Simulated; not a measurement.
# SnPt4, r2SCAN: a self-consistent calculation at fixed positions

Program: an electronic-structure code (development build), plane waves with its own PAW datasets. The cell is a crystal's, with a point defect. It was generated, and needn't be a real material.

## Input

Lengths are in Å, energies in eV and positions fractional. Keys for the starting density, mixing and convergence are left out.

```yaml
crystal:
  lattice:
    - [-0.009092, 3.625654, 3.624411]
    - [3.605944, 0.005388, 3.609931]
    - [3.619398, 3.624628, -0.008066]
  atoms:
    - { symbol: Sn, position: [0.218844, 0.245853, 0.242592] }
    - { symbol: Pt, position: [0.601855, 0.605064, 0.67004] }
    - { symbol: Pt, position: [0.108295, 0.664776, 0.606412] }
    - { symbol: Pt, position: [0.643757, 0.574307, 0.142533] }
    - { symbol: Pt, position: [0.649967, 0.130219, 0.597045] }
kpoints:
  mp_grid: { grid: [4, 4, 4], shift: [0.5, 0.5, 0.5] }
magnetization:
  spin_polarized: false
scf:
  occupations: { method: fermi_dirac }
  lower_state_search: "off"
hamiltonian:
  pseudopotentials: { kind: paw }
  xc: r2scan
basis:
  ecutwfc: 500
```

## Result

- Free energy: -56184.2936 eV per cell, -11236.8587 eV per atom (its zero depends on the PAW datasets)
- Energy extrapolated to zero smearing: -56184.2405 eV per cell
- Valence electrons: 86
- k-points at the start of the run: 32
- Spin: not polarised

Electrons near each atom are the smooth valence density's integral over a sphere (radii in Å: Sn 1.40, Pt 1.40). The spheres may overlap, only waves up to 11 Å⁻¹ are summed, and the values aren't ionic charges.

| Atom | Electrons |
|---|---|
| Sn 1 | 12.17 |
| Pt 2 | 17.34 |
| Pt 3 | 17.40 |
| Pt 4 | 17.49 |
| Pt 5 | 17.56 |

Long-wave Fourier components of the smooth valence density, as its integral over the cell times exp(-iG·r), in electrons:

| h k l | d, Å | Re | Im |
|---|---|---|---|
| 1 0 0 | 4.190 | -14.9 | 11.5 |
| 0 0 1 | 4.188 | -19.5 | 7.51 |
| 1 1 1 | 4.176 | -21.4 | -10.1 |
| 0 1 0 | 4.168 | -20.3 | 6.18 |
| 1 0 1 | 3.622 | -10.4 | -2.73 |
| 1 1 0 | 3.621 | 1.03 | -1.67 |
| 0 1 1 | 3.617 | -17.3 | -0.79 |
| 1 0 -1 | 2.567 | 5.47 | 2.03 |
| 2 1 1 | 2.563 | 6.12 | -0.63 |
| 1 1 2 | 2.561 | 6.82 | 7.35 |
| 0 1 -1 | 2.559 | 6.55 | -1.72 |
| 1 -1 0 | 2.558 | 6.55 | -4.59 |
| 1 2 1 | 2.551 | 5.53 | 2.55 |
| 2 1 0 | 2.188 | 3.86 | 19.8 |

This state isn't known to be the ground state.
